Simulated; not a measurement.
# Si2Zr4, RPBE: a self-consistent calculation at fixed positions

Program: an electronic-structure code (development build), plane waves with its own PAW datasets. The cell matches entry 1540891 of the Crystallography Open Database, at 1.014 times its volume per atom.

## Input

Lengths are in Å, energies in eV and positions fractional. Keys for the starting density, mixing and convergence are left out.

```yaml
crystal:
  lattice:
    - [-3.30596697, 3.30596697, 2.69862552]
    - [3.30596697, -3.30596697, 2.69862552]
    - [3.30596697, 3.30596697, -2.69862552]
  atoms:
    - { symbol: Si, position: [0.25, 0.25, 0.0] }
    - { symbol: Si, position: [0.75, 0.75, 0.0] }
    - { symbol: Zr, position: [0.667, 0.167, 0.834] }
    - { symbol: Zr, position: [0.167, 0.333, 0.5] }
    - { symbol: Zr, position: [0.333, 0.833, 0.166] }
    - { symbol: Zr, position: [0.833, 0.667, 0.5] }
kpoints:
  mp_grid: { grid: [4, 4, 4], shift: [0.0, 0.0, 0.0] }
magnetization:
  spin_polarized: false
scf:
  occupations: { method: fermi_dirac }
  lower_state_search: "off"
hamiltonian:
  pseudopotentials: { kind: paw }
  xc: rpbe
basis:
  ecutwfc: 420
```

## Result

- Free energy: -18045.0313 eV per cell, -3007.5052 eV per atom (its zero depends on the PAW datasets)
- Energy extrapolated to zero smearing: -18044.9732 eV per cell
- Valence electrons: 56
- k-points at the start of the run: 13
- Spin: not polarised

Electrons near each atom are the smooth valence density's integral over a sphere (radii in Å: Si 1.40, Zr 1.40). The spheres may overlap, only waves up to 11 Å⁻¹ are summed, and the values aren't ionic charges.

| Atom | Electrons |
|---|---|
| Si 1 | 3.64 |
| Si 2 | 3.64 |
| Zr 3 | 10.05 |
| Zr 4 | 10.05 |
| Zr 5 | 10.05 |
| Zr 6 | 10.05 |

Long-wave Fourier components of the smooth valence density, as its integral over the cell times exp(-iG·r), in electrons:

| h k l | d, Å | Re | Im |
|---|---|---|---|
| 0 0 1 | 4.675 | -3.85 | 0.00 |
| 1 -1 0 | 4.675 | -3.85 | 0.00 |
| 1 -1 1 | 3.306 | -10.5 | 0.00 |
| 1 -1 -1 | 3.306 | -10.5 | 0.00 |
| 1 1 -1 | 2.699 | 18.9 | 0.00 |
| 0 1 1 | 2.593 | 14.5 | 0.00 |
| 0 1 -2 | 2.593 | -14.5 | 0.00 |
| 1 0 1 | 2.593 | -14.5 | 0.00 |
| 1 0 -2 | 2.593 | 14.5 | 0.00 |
| 1 -2 0 | 2.593 | -14.5 | 0.00 |
| 1 -2 1 | 2.593 | 14.5 | 0.00 |
| 2 -1 -1 | 2.593 | -14.5 | 0.00 |
| 2 -1 0 | 2.593 | 14.5 | 0.00 |
| 0 0 2 | 2.338 | 4.81 | 0.00 |

This state isn't known to be the ground state.
